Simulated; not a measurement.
# Sn2Co2Nb2, PBE: a self-consistent calculation at fixed positions

Program: an electronic-structure code (development build), plane waves with its own PAW datasets. The cell is a crystal's, with a point defect. It was generated, and needn't be a real material.

## Input

Lengths are in Å, energies in eV and positions fractional. Keys for the starting density, mixing and convergence are left out.

```yaml
crystal:
  lattice:
    - [-2.867553, 5.733211, 2.866373]
    - [2.867321, -0.000394, 2.866929]
    - [2.867681, 2.867047, -0.000754]
  atoms:
    - { symbol: Sn, position: [0.255667, 0.743676, 0.493136] }
    - { symbol: Co, position: [0.754477, 0.254766, 0.496204] }
    - { symbol: Nb, position: [0.00456, 0.995473, 0.006326] }
    - { symbol: Nb, position: [0.493893, 0.494002, 0.004511] }
    - { symbol: Sn, position: [0.115999, 0.358066, 0.273773] }
    - { symbol: Co, position: [0.620976, 0.870126, 0.247395] }
kpoints:
  mp_grid: { grid: [3, 5, 5], shift: [0.0, 0.0, 0.0] }
magnetization:
  spin_polarized: false
scf:
  occupations: { method: fermi_dirac, width: 0.0585 }
  lower_state_search: "off"
hamiltonian:
  pseudopotentials: { kind: paw }
  xc: pbe
basis:
  ecutwfc: 420
```

## Result

- Free energy: -31396.6360 eV per cell, -5232.7727 eV per atom (its zero depends on the PAW datasets)
- Energy extrapolated to zero smearing: -31396.5856 eV per cell
- Valence electrons: 88
- k-points at the start of the run: 38
- Spin: not polarised

Electrons near each atom are the smooth valence density's integral over a sphere (radii in Å: Sn 1.40, Co 1.39, Nb 1.40). The spheres may overlap, only waves up to 11 Å⁻¹ are summed, and the values aren't ionic charges.

| Atom | Electrons |
|---|---|
| Sn 1 | 13.03 |
| Co 2 | 16.78 |
| Nb 3 | 11.91 |
| Nb 4 | 11.58 |
| Sn 5 | 13.55 |
| Co 6 | 17.25 |

Long-wave Fourier components of the smooth valence density, as the integral over the cell of the density times exp(-iG·r), in electrons:

| h k l | d, Å | Re | Im |
|---|---|---|---|
| 1 0 0 | 6.621 | -2.33 | 5.73 |
| 1 0 1 | 3.458 | 2.01 | -0.89 |
| 0 1 0 | 3.458 | 2.81 | -1.72 |
| 0 1 1 | 3.458 | 4.71 | 1.89 |
| 0 0 1 | 3.312 | -8.06 | -23.2 |
| 1 -1 0 | 3.311 | -6.42 | 22.3 |
| 2 0 0 | 3.311 | -5.21 | -20.5 |
| 1 1 1 | 3.310 | -8.03 | 22.1 |
| 1 -1 -1 | 2.868 | 12.8 | -1.68 |
| 1 1 0 | 2.867 | 13.0 | -2.21 |
| 2 0 1 | 2.867 | 12.9 | -1.51 |
| 1 0 -1 | 2.632 | -4.18 | -7.17 |
| 2 -1 0 | 2.631 | -2.45 | -8.61 |
| 2 1 1 | 2.631 | -3.40 | -9.02 |

This state isn't known to be the ground state. Spin polarisation was switched off, and a magnetic state may lie much lower.
